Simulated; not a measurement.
# Sc5, r2SCAN: a self-consistent calculation at fixed positions

Program: an electronic-structure code (development build), plane waves with its own PAW datasets. The cell is a slab in vacuum. It was generated, and needn't be a real material.

## Input

Lengths are in Å, energies in eV and positions fractional. Keys for the starting density, mixing and convergence are left out.

```yaml
crystal:
  lattice:
    - [3.031118, 0.0, 0.0]
    - [-1.527713, -2.693637, 0.0]
    - [0.0, 0.0, 25.519982]
  atoms:
    - { symbol: Sc, position: [0.850451, 0.25105, 0.044231] }
    - { symbol: Sc, position: [0.508727, 0.564466, 0.153068] }
    - { symbol: Sc, position: [0.213401, 0.928249, 0.252163] }
    - { symbol: Sc, position: [0.843316, 0.24373, 0.355059] }
    - { symbol: Sc, position: [0.552093, 0.715009, 0.45182] }
kpoints:
  mp_grid: { grid: [7, 7, 1], shift: [0.0, 0.5, 0.0] }
magnetization:
  spin_polarized: false
scf:
  occupations: { method: cold, width: 0.061 }
  lower_state_search: "off"
hamiltonian:
  pseudopotentials: { kind: paw }
  xc: r2scan
basis:
  ecutwfc: 500
```

## Result

- Free energy: -10700.4766 eV per cell, -2140.0953 eV per atom (its zero depends on the PAW datasets)
- Energy extrapolated to zero smearing: -10700.4752 eV per cell
- Valence electrons: 55
- k-points at the start of the run: 25
- Spin: not polarised

Electrons near each atom are the smooth valence density's integral over a sphere (radii in Å: Sc 1.40). The spheres may overlap, only waves up to 11 Å⁻¹ are summed, and the values aren't ionic charges.

| Atom | Electrons |
|---|---|
| Sc 1 | 9.50 |
| Sc 2 | 9.61 |
| Sc 3 | 9.65 |
| Sc 4 | 9.66 |
| Sc 5 | 9.59 |

Long-wave Fourier components of the smooth valence density, as its integral over the cell times exp(-iG·r), in electrons:

| h k l | d, Å | Re | Im |
|---|---|---|---|
| 0 0 1 | 25.520 | -0.52 | -34.7 |
| 0 0 2 | 12.760 | 0.79 | 1.05 |
| 0 0 3 | 8.507 | 0.48 | -11.9 |
| 0 0 4 | 6.380 | 1.30 | 1.47 |
| 0 0 5 | 5.104 | 2.77 | -8.77 |
| 0 0 6 | 4.253 | 1.45 | -1.52 |
| 0 0 7 | 3.646 | 1.13 | -9.57 |
| 0 0 8 | 3.190 | 1.88 | -2.57 |
| 0 0 9 | 2.836 | -2.32 | -21.6 |
| 0 1 0 | 2.694 | -1.19 | -1.06 |
| 0 1 1 | 2.679 | -2.05 | -6.44 |
| 0 1 -1 | 2.679 | -1.93 | -5.23 |
| 1 -1 0 | 2.647 | -2.10 | 7.69 |
| 1 0 0 | 2.637 | -3.18 | 5.73 |

This state isn't known to be the ground state.
